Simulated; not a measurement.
# N2Mn4, HSE06: a self-consistent calculation at fixed positions

Program: an electronic-structure code (development build), plane waves with its own PAW datasets. The cell is a known structure type with other elements put in, at an estimated volume. It was generated, and needn't be a real material.

## Input

Lengths are in Å, energies in eV and positions fractional. Keys for the starting density, mixing and convergence are left out.

```yaml
crystal:
  lattice:
    - [2.795728, 0.0, 0.0]
    - [0.0, 4.841748, 0.0]
    - [0.0, 0.0, 4.467291]
  atoms:
    - { symbol: "N", position: [0.0, 0.0, 0.0] }
    - { symbol: "N", position: [0.5, 0.5, 0.5] }
    - { symbol: Mn, position: [0.0, 0.351, 0.242], spin: 4.5 }
    - { symbol: Mn, position: [0.5, 0.149, 0.742], spin: 4.5 }
    - { symbol: Mn, position: [0.0, 0.649, 0.758], spin: 4.5 }
    - { symbol: Mn, position: [0.5, 0.851, 0.258], spin: 4.5 }
kpoints:
  mp_grid: { grid: [6, 4, 4], shift: [0, 0, 0] }
magnetization:
  spin_polarized: true
scf:
  occupations: { method: fermi_dirac }
hamiltonian:
  pseudopotentials: { kind: paw }
  xc: hse06
basis:
  ecutwfc: 420
```

## Result

- Free energy: -16360.2153 eV per cell, -2726.7026 eV per atom (its zero depends on the PAW datasets)
- Energy extrapolated to zero smearing: -16360.1898 eV per cell
- Valence electrons: 70
- k-points at the start of the run: 36
- Spin: collinear
- Total spin moment of the cell: about 0.0 μB

Electrons near each atom are the smooth valence density's integral over a sphere (radii in Å: N 1.02, Mn 1.40). The spheres may overlap, only waves up to 11 Å⁻¹ are summed, and the values aren't ionic charges. The spin moments are the program's own, from other spheres that don't overlap.

| Atom | Electrons | Spin moment, μB |
|---|---|---|
| N 1 | 5.21 | -0.04 |
| N 2 | 5.21 | 0.04 |
| Mn 3 | 15.13 | -3.26 |
| Mn 4 | 15.13 | 3.26 |
| Mn 5 | 15.13 | -3.26 |
| Mn 6 | 15.13 | 3.26 |

Long-wave Fourier components of the smooth valence density, as the integral over the cell of the density times exp(-iG·r), in electrons:

| h k l | d, Å | Re | Im |
|---|---|---|---|
| 0 1 1 | 3.283 | 5.87 | 0.00 |
| 0 1 -1 | 3.283 | 5.87 | 0.00 |
| 1 1 0 | 2.421 | -15.6 | 0.00 |
| 1 -1 0 | 2.421 | -15.6 | 0.00 |
| 0 2 0 | 2.421 | -4.98 | 0.00 |
| 1 0 1 | 2.370 | 7.15 | 0.00 |
| 1 0 -1 | 2.370 | 7.15 | 0.00 |
| 0 0 2 | 2.234 | -28.1 | 0.00 |
| 1 1 1 | 2.129 | -25.7 | 0.00 |
| 1 1 -1 | 2.129 | 25.7 | 0.00 |
| 1 -1 1 | 2.129 | 25.7 | 0.00 |
| 1 -1 -1 | 2.129 | -25.7 | 0.00 |
| 0 2 1 | 2.128 | 30.4 | 0.00 |
| 0 2 -1 | 2.128 | -30.4 | 0.00 |

This state isn't known to be the ground state.
